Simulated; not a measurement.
# Au2YSi2, r2SCAN: a self-consistent calculation at fixed positions

Program: an electronic-structure code (development build), plane waves with its own PAW datasets. The cell is a known structure type with other elements put in, at an estimated volume. It was generated, and needn't be a real material.

## Input

Lengths are in Å, energies in eV and positions fractional. Keys for the starting density, mixing and convergence are left out.

```yaml
crystal:
  lattice:
    - [0.0, 4.323282, 0.0]
    - [4.323282, 0.0, 0.0]
    - [2.161641, 2.161641, -5.179993]
  atoms:
    - { symbol: Au, position: [0.75, 0.25, 0.5] }
    - { symbol: Au, position: [0.25, 0.75, 0.5] }
    - { symbol: "Y", position: [0.0, 0.0, 0.0] }
    - { symbol: Si, position: [0.39, 0.39, 0.22] }
    - { symbol: Si, position: [0.61, 0.61, 0.78] }
kpoints:
  mp_grid: { grid: [5, 5, 4], shift: [0.5, 0.5, 0.0] }
magnetization:
  spin_polarized: false
scf:
  occupations: { method: gaussian, width: 0.1389 }
  lower_state_search: "off"
hamiltonian:
  pseudopotentials: { kind: paw }
  xc: r2scan
basis:
  ecutwfc: 500
```

## Result

- Free energy: -31467.7441 eV per cell, -6293.5488 eV per atom (its zero depends on the PAW datasets)
- Energy extrapolated to zero smearing: -31467.7377 eV per cell
- Valence electrons: 57
- k-points at the start of the run: 33
- Spin: not polarised

Electrons near each atom are the smooth valence density's integral over a sphere (radii in Å: Au 1.40, Y 1.40, Si 1.40). The spheres may overlap, only waves up to 11 Å⁻¹ are summed, and the values aren't ionic charges.

| Atom | Electrons |
|---|---|
| Au 1 | 17.99 |
| Au 2 | 17.99 |
| Y 3 | 8.71 |
| Si 4 | 3.52 |
| Si 5 | 3.52 |

Long-wave Fourier components of the smooth valence density, as its integral over the cell times exp(-iG·r), in electrons:

| h k l | d, Å | Re | Im |
|---|---|---|---|
| 0 0 1 | 5.180 | -22.8 | 0.00 |
| 0 1 0 | 3.990 | 3.79 | 0.00 |
| 0 1 1 | 3.990 | 3.78 | 0.00 |
| 1 0 0 | 3.990 | 3.79 | 0.00 |
| 1 0 1 | 3.990 | 3.78 | 0.00 |
| 1 1 1 | 3.057 | -16.4 | 0.00 |
| 1 -1 0 | 3.057 | -16.4 | 0.00 |
| 0 1 2 | 2.698 | 5.15 | 0.00 |
| 0 1 -1 | 2.698 | 5.15 | 0.00 |
| 1 0 2 | 2.698 | 5.15 | 0.00 |
| 1 0 -1 | 2.698 | 5.15 | 0.00 |
| 1 1 0 | 2.633 | 25.3 | 0.00 |
| 1 1 2 | 2.633 | 25.3 | 0.00 |
| 1 -1 1 | 2.633 | 25.3 | 0.00 |

This state isn't known to be the ground state.
